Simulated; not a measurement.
# C4B4Nd2, PBE: a self-consistent calculation at fixed positions

Program: an electronic-structure code (development build), plane waves with its own PAW datasets. The cell is strained, with displaced atoms. It was generated, and needn't be a real material.

## Input

Lengths are in Å, energies in eV and positions fractional. Keys for the starting density, mixing and convergence are left out.

```yaml
crystal:
  lattice:
    - [5.261069, -0.005554, 0.178278]
    - [-0.005554, 5.552585, 0.018577]
    - [0.124752, 0.013, 3.870763]
  atoms:
    - { symbol: C, position: [0.16467, 0.647199, 0.510373] }
    - { symbol: C, position: [0.337737, 0.177698, 0.484706] }
    - { symbol: C, position: [0.874049, 0.311387, 0.503308] }
    - { symbol: C, position: [0.674843, 0.827668, 0.533274] }
    - { symbol: B, position: [0.324621, 0.865079, 0.496025] }
    - { symbol: B, position: [0.11295, 0.33463, 0.478601] }
    - { symbol: B, position: [0.64368, 0.100477, 0.545141] }
    - { symbol: B, position: [0.880199, 0.670778, 0.483806] }
    - { symbol: Nd, position: [0.041104, 0.011518, 0.972144] }
    - { symbol: Nd, position: [0.498558, 0.484389, 0.968284] }
kpoints:
  mp_grid: { grid: [4, 3, 5], shift: [0.0, 0.5, 0.5] }
magnetization:
  spin_polarized: false
scf:
  occupations: { method: fermi_dirac }
  lower_state_search: "off"
hamiltonian:
  pseudopotentials: { kind: paw }
  xc: pbe
basis:
  ecutwfc: 420
```

## Result

- Free energy: -16286.3971 eV per cell, -1628.6397 eV per atom (its zero depends on the PAW datasets)
- Energy extrapolated to zero smearing: -16285.8777 eV per cell
- Valence electrons: 56
- k-points at the start of the run: 31
- Spin: not polarised

Electrons near each atom are the smooth valence density's integral over a sphere (radii in Å: C 1.06, B 1.15, Nd 1.40). The spheres may overlap, only waves up to 11 Å⁻¹ are summed, and the values aren't ionic charges.

| Atom | Electrons |
|---|---|
| C 1 | 4.31 |
| C 2 | 4.21 |
| C 3 | 4.37 |
| C 4 | 4.33 |
| B 5 | 3.49 |
| B 6 | 4.45 |
| B 7 | 3.50 |
| B 8 | 3.81 |
| Nd 9 | 11.72 |
| Nd 10 | 11.55 |

Long-wave Fourier components of the smooth valence density, as its integral over the cell times exp(-iG·r), in electrons:

| h k l | d, Å | Re | Im |
|---|---|---|---|
| 0 1 0 | 5.553 | 0.96 | -1.96 |
| 1 0 0 | 5.253 | 1.49 | -3.35 |
| 0 0 1 | 3.864 | -2.35 | 3.87 |
| 1 -1 0 | 3.820 | 11.7 | -0.84 |
| 1 1 0 | 3.811 | 9.98 | -1.42 |
| 1 0 1 | 3.216 | -2.25 | -2.10 |
| 0 1 1 | 3.182 | -0.68 | -0.71 |
| 0 1 -1 | 3.162 | -0.01 | -1.39 |
| 1 0 -1 | 3.019 | -0.89 | -0.64 |
| 1 1 1 | 2.788 | 15.7 | 0.75 |
| 1 -1 1 | 2.778 | 14.7 | -0.90 |
| 0 2 0 | 2.776 | 5.50 | -0.05 |
| 1 -1 -1 | 2.660 | 14.3 | -4.24 |
| 1 1 -1 | 2.645 | 14.8 | -3.43 |

This state isn't known to be the ground state.
